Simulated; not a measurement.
# Rh3Np, a composed functional: a self-consistent calculation at fixed positions

Program: an electronic-structure code (development build), plane waves with its own PAW datasets. The cell matches entry 1523565 of the Crystallography Open Database, at 1.027 times its volume per atom.

## Input

Lengths are in Å, energies in eV and positions fractional. Keys for the starting density, mixing and convergence are left out.

```yaml
crystal:
  lattice:
    - [4.070143, 0.0, 0.0]
    - [0.0, 4.070143, 0.0]
    - [0.0, 0.0, 4.070143]
  atoms:
    - { symbol: Rh, position: [0.0, 0.5, 0.5] }
    - { symbol: Rh, position: [0.5, 0.0, 0.5] }
    - { symbol: Rh, position: [0.5, 0.5, 0.0] }
    - { symbol: Np, position: [0.0, 0.0, 0.0] }
kpoints:
  mp_grid: { grid: [5, 5, 5], shift: [0.0, 0.0, 0.0] }
magnetization:
  spin_polarized: false
scf:
  occupations: { method: fermi_dirac }
  lower_state_search: "off"
hamiltonian:
  pseudopotentials: { kind: paw }
  xc: { exchange: { b88: 0.88, pbe: 0.12 }, correlation: pbe }
basis:
  ecutwfc: 420
```

## Result

- Free energy: -33867.1657 eV per cell, -8466.7914 eV per atom (its zero depends on the PAW datasets)
- Energy extrapolated to zero smearing: -33866.9973 eV per cell
- Valence electrons: 66
- k-points at the start of the run: 10
- Spin: not polarised

Electrons near each atom are the smooth valence density's integral over a sphere (radii in Å: Rh 1.40, Np 1.40). The spheres may overlap, only waves up to 11 Å⁻¹ are summed, and the values aren't ionic charges.

| Atom | Electrons |
|---|---|
| Rh 1 | 16.29 |
| Rh 2 | 16.29 |
| Rh 3 | 16.29 |
| Np 4 | 12.23 |

Long-wave Fourier components of the smooth valence density, as the integral over the cell of the density times exp(-iG·r), in electrons:

| h k l | d, Å | Re | Im |
|---|---|---|---|
| 0 0 1 | 4.070 | -3.86 | 0.00 |
| 0 1 0 | 4.070 | -3.86 | 0.00 |
| 1 0 0 | 4.070 | -3.86 | 0.00 |
| 0 1 1 | 2.878 | -4.29 | 0.00 |
| 0 1 -1 | 2.878 | -4.29 | 0.00 |
| 1 0 1 | 2.878 | -4.29 | 0.00 |
| 1 0 -1 | 2.878 | -4.29 | 0.00 |
| 1 1 0 | 2.878 | -4.29 | 0.00 |
| 1 -1 0 | 2.878 | -4.29 | 0.00 |
| 1 1 1 | 2.350 | 29.0 | 0.00 |
| 1 1 -1 | 2.350 | 29.0 | 0.00 |
| 1 -1 1 | 2.350 | 29.0 | 0.00 |
| 1 -1 -1 | 2.350 | 29.0 | 0.00 |
| 0 0 2 | 2.035 | 23.4 | 0.00 |

This state isn't known to be the ground state.
